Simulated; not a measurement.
# Y2Sb2O8, a composed functional: a self-consistent calculation at fixed positions

Program: an electronic-structure code (development build), plane waves with its own PAW datasets. The cell is a slab in vacuum. It was generated, and needn't be a real material.

## Input

Lengths are in Å, energies in eV and positions fractional. Keys for the starting density, mixing and convergence are left out.

```yaml
crystal:
  lattice:
    - [5.976887, 0.0, 0.0]
    - [-1.969027, -5.567801, 0.0]
    - [0.0, 0.0, 20.64858107]
  atoms:
    - { symbol: "Y", position: [0.395383, 0.600058, 0.58834944] }
    - { symbol: "Y", position: [0.557721, 0.447816, 0.41165056] }
    - { symbol: Sb, position: [0.143464, 0.823353, 0.46724799] }
    - { symbol: Sb, position: [0.763108, 0.197932, 0.52398937] }
    - { symbol: O, position: [0.243264, 0.104237, 0.4263832] }
    - { symbol: O, position: [0.778501, 0.207649, 0.43709243] }
    - { symbol: O, position: [0.909912, 0.734519, 0.42717392] }
    - { symbol: O, position: [0.573634, 0.401752, 0.518519] }
    - { symbol: O, position: [0.669051, 0.922868, 0.57603068] }
    - { symbol: O, position: [0.316728, 0.637604, 0.47475518] }
    - { symbol: O, position: [0.023593, 0.272404, 0.56674373] }
    - { symbol: O, position: [0.146204, 0.79619, 0.55628644] }
kpoints:
  mp_grid: { grid: [3, 3, 1], shift: [0.0, 0.0, 0.0] }
magnetization:
  spin_polarized: false
scf:
  occupations: { method: cold, width: 0.1644 }
  lower_state_search: "off"
hamiltonian:
  pseudopotentials: { kind: paw }
  xc: { exchange: r2scan, correlation: pbesol }
efield:
  axis: 3
  dipole_correction: true
  amplitude: -0.048
basis:
  ecutwfc: 500
```

## Result

- Free energy: -25307.1484 eV per cell, -2108.9290 eV per atom (its zero depends on the PAW datasets)
- Energy extrapolated to zero smearing: -25307.1484 eV per cell
- Valence electrons: 100
- k-points at the start of the run: 5
- Spin: not polarised

Electrons near each atom are the smooth valence density's integral over a sphere (radii in Å: Y 1.40, Sb 1.40, O 0.95). The spheres may overlap, only waves up to 11 Å⁻¹ are summed, and the values aren't ionic charges.

| Atom | Electrons |
|---|---|
| Y 1 | 8.89 |
| Y 2 | 8.83 |
| Sb 3 | 15.84 |
| Sb 4 | 14.64 |
| O 5 | 5.85 |
| O 6 | 5.81 |
| O 7 | 6.17 |
| O 8 | 5.80 |
| O 9 | 5.81 |
| O 10 | 5.90 |
| O 11 | 5.88 |
| O 12 | 5.79 |

Long-wave Fourier components of the smooth valence density, as its integral over the cell times exp(-iG·r), in electrons:

| h k l | d, Å | Re | Im |
|---|---|---|---|
| 0 0 1 | 20.649 | -92.0 | -1.39 |
| 0 0 2 | 10.324 | 70.4 | 2.44 |
| 0 0 3 | 6.883 | -41.4 | -2.93 |
| 1 0 0 | 5.635 | -0.20 | 0.33 |
| 0 1 0 | 5.568 | -1.63 | 1.73 |
| 1 0 1 | 5.436 | -0.87 | -1.74 |
| 1 0 -1 | 5.436 | -0.47 | 0.99 |
| 0 1 1 | 5.376 | -0.05 | -1.01 |
| 0 1 -1 | 5.376 | 1.77 | -1.67 |
| 0 0 4 | 5.162 | 12.9 | 2.77 |
| 1 0 2 | 4.946 | 3.97 | 2.99 |
| 1 0 -2 | 4.946 | 1.53 | -2.05 |
| 0 1 2 | 4.901 | 1.57 | -0.12 |
| 0 1 -2 | 4.901 | 0.43 | 0.74 |

This state isn't known to be the ground state.
